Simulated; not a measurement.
# Br6Au2Rb2, r2SCAN: a self-consistent calculation at fixed positions

Program: an electronic-structure code (development build), plane waves with its own PAW datasets. The cell is a slab in vacuum. It was generated, and needn't be a real material.

## Input

Lengths are in Å, energies in eV and positions fractional. Keys for the starting density, mixing and convergence are left out.

```yaml
crystal:
  lattice:
    - [8.559359, 0.0, 0.0]
    - [3.423737, 6.578427, 0.0]
    - [0.0, 0.0, 16.677729]
  atoms:
    - { symbol: Br, position: [0.471955, 0.91689, 0.293834] }
    - { symbol: Br, position: [0.284433, 0.537331, 0.154502] }
    - { symbol: Au, position: [0.885303, 0.71151, 0.232629] }
    - { symbol: Rb, position: [0.584464, 0.342226, 0.32539] }
    - { symbol: Rb, position: [0.189101, 0.079556, 0.119546] }
    - { symbol: Au, position: [0.482378, 0.45547, 0.045034] }
    - { symbol: Br, position: [0.997805, 0.912087, 0.321378] }
    - { symbol: Br, position: [0.775081, 0.028155, 0.131962] }
    - { symbol: Br, position: [0.775751, 0.543772, 0.133056] }
    - { symbol: Br, position: [0.005739, 0.425774, 0.322938] }
kpoints:
  mp_grid: { grid: [3, 3, 1], shift: [0.5, 0.0, 0.0] }
magnetization:
  spin_polarized: false
scf:
  occupations: { method: gaussian, width: 0.2338 }
  lower_state_search: "off"
hamiltonian:
  pseudopotentials: { kind: paw }
  xc: r2scan
basis:
  ecutwfc: 500
```

## Result

- Free energy: -49646.5550 eV per cell, -4964.6555 eV per atom (its zero depends on the PAW datasets)
- Energy extrapolated to zero smearing: -49646.5204 eV per cell
- Valence electrons: 98
- k-points at the start of the run: 5
- Spin: not polarised

Electrons near each atom are the smooth valence density's integral over a sphere (radii in Å: Br 1.40, Au 1.40, Rb 1.40). The spheres may overlap, only waves up to 11 Å⁻¹ are summed, and the values aren't ionic charges.

| Atom | Electrons |
|---|---|
| Br 1 | 6.01 |
| Br 2 | 6.10 |
| Au 3 | 17.74 |
| Rb 4 | 7.43 |
| Rb 5 | 7.43 |
| Au 6 | 17.70 |
| Br 7 | 6.01 |
| Br 8 | 6.01 |
| Br 9 | 6.06 |
| Br 10 | 6.08 |

Long-wave Fourier components of the smooth valence density, as its integral over the cell times exp(-iG·r), in electrons:

| h k l | d, Å | Re | Im |
|---|---|---|---|
| 0 0 1 | 16.678 | 27.4 | -72.1 |
| 0 0 2 | 8.339 | -23.2 | -20.0 |
| 1 0 0 | 7.593 | -1.14 | 11.3 |
| 1 0 1 | 6.910 | -0.94 | -11.7 |
| 1 0 -1 | 6.910 | -25.2 | 7.25 |
| 1 1 0 | 6.747 | 4.35 | 14.6 |
| 0 1 0 | 6.578 | -18.4 | 7.75 |
| 1 1 1 | 6.255 | 23.0 | 11.7 |
| 1 1 -1 | 6.255 | 1.80 | -2.61 |
| 0 1 1 | 6.120 | -1.97 | 5.07 |
| 0 1 -1 | 6.120 | -25.7 | -9.67 |
| 1 0 2 | 5.614 | -24.9 | -8.69 |
| 1 0 -2 | 5.614 | -22.3 | -16.5 |
| 0 0 3 | 5.559 | 8.66 | -3.02 |

This state isn't known to be the ground state.
